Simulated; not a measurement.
# Zn3Ge3Pb3, PBE: a self-consistent calculation at fixed positions

Program: an electronic-structure code (development build), plane waves with its own PAW datasets. The cell is disordered. It was generated, and needn't be a real material.

## Input

Lengths are in Å, energies in eV and positions fractional. Keys for the starting density, mixing and convergence are left out.

```yaml
crystal:
  lattice:
    - [5.728968, -0.206241, 0.36466]
    - [-0.147931, 7.040415, -0.426808]
    - [-1.332543, -1.13525, 5.432526]
  atoms:
    - { symbol: Zn, position: [0.094704, 0.395181, 0.133389] }
    - { symbol: Zn, position: [0.887551, 0.716591, 0.398035] }
    - { symbol: Zn, position: [0.527867, 0.223424, 0.118757] }
    - { symbol: Ge, position: [0.655587, 0.576367, 0.797792] }
    - { symbol: Ge, position: [0.312344, 0.900229, 0.721295] }
    - { symbol: Ge, position: [0.097658, 0.466862, 0.668964] }
    - { symbol: Pb, position: [0.728392, 0.117807, 0.585331] }
    - { symbol: Pb, position: [0.925203, 0.969605, 0.052053] }
    - { symbol: Pb, position: [0.391595, 0.773377, 0.18709] }
kpoints:
  mp_grid: { grid: [3, 3, 4], shift: [0.5, 0.0, 0.5] }
magnetization:
  spin_polarized: false
scf:
  occupations: { method: fermi_dirac }
  lower_state_search: "off"
hamiltonian:
  pseudopotentials: { kind: paw }
  xc: pbe
basis:
  ecutwfc: 420
```

## Result

- Free energy: -58558.2095 eV per cell, -6506.4677 eV per atom (its zero depends on the PAW datasets)
- Energy extrapolated to zero smearing: -58558.1223 eV per cell
- Valence electrons: 120
- k-points at the start of the run: 18
- Spin: not polarised

Electrons near each atom are the smooth valence density's integral over a sphere (radii in Å: Zn 1.40, Ge 1.40, Pb 1.40). The spheres may overlap, only waves up to 11 Å⁻¹ are summed, and the values aren't ionic charges.

| Atom | Electrons |
|---|---|
| Zn 1 | 10.99 |
| Zn 2 | 11.05 |
| Zn 3 | 10.95 |
| Ge 4 | 12.59 |
| Ge 5 | 12.65 |
| Ge 6 | 12.59 |
| Pb 7 | 12.02 |
| Pb 8 | 12.05 |
| Pb 9 | 12.04 |

Long-wave Fourier components of the smooth valence density, as its integral over the cell times exp(-iG·r), in electrons:

| h k l | d, Å | Re | Im |
|---|---|---|---|
| 0 1 0 | 6.790 | -0.09 | 10.0 |
| 1 0 0 | 5.633 | 4.67 | 3.78 |
| 0 0 1 | 5.427 | 7.09 | 4.81 |
| 0 1 -1 | 4.924 | 3.48 | -0.54 |
| 1 -1 0 | 4.583 | -14.9 | 4.55 |
| 1 0 -1 | 4.334 | -5.24 | -3.78 |
| 1 1 0 | 4.124 | -5.62 | 3.02 |
| 1 1 -1 | 3.889 | -8.24 | -8.13 |
| 0 1 1 | 3.779 | -0.35 | -11.0 |
| 1 0 1 | 3.588 | -7.50 | -8.19 |
| 1 -1 1 | 3.549 | 14.1 | -3.36 |
| 1 -1 -1 | 3.456 | 8.53 | 6.16 |
| 0 2 0 | 3.395 | 4.61 | 4.80 |
| 0 2 -1 | 3.298 | -2.41 | -19.7 |

This state isn't known to be the ground state.
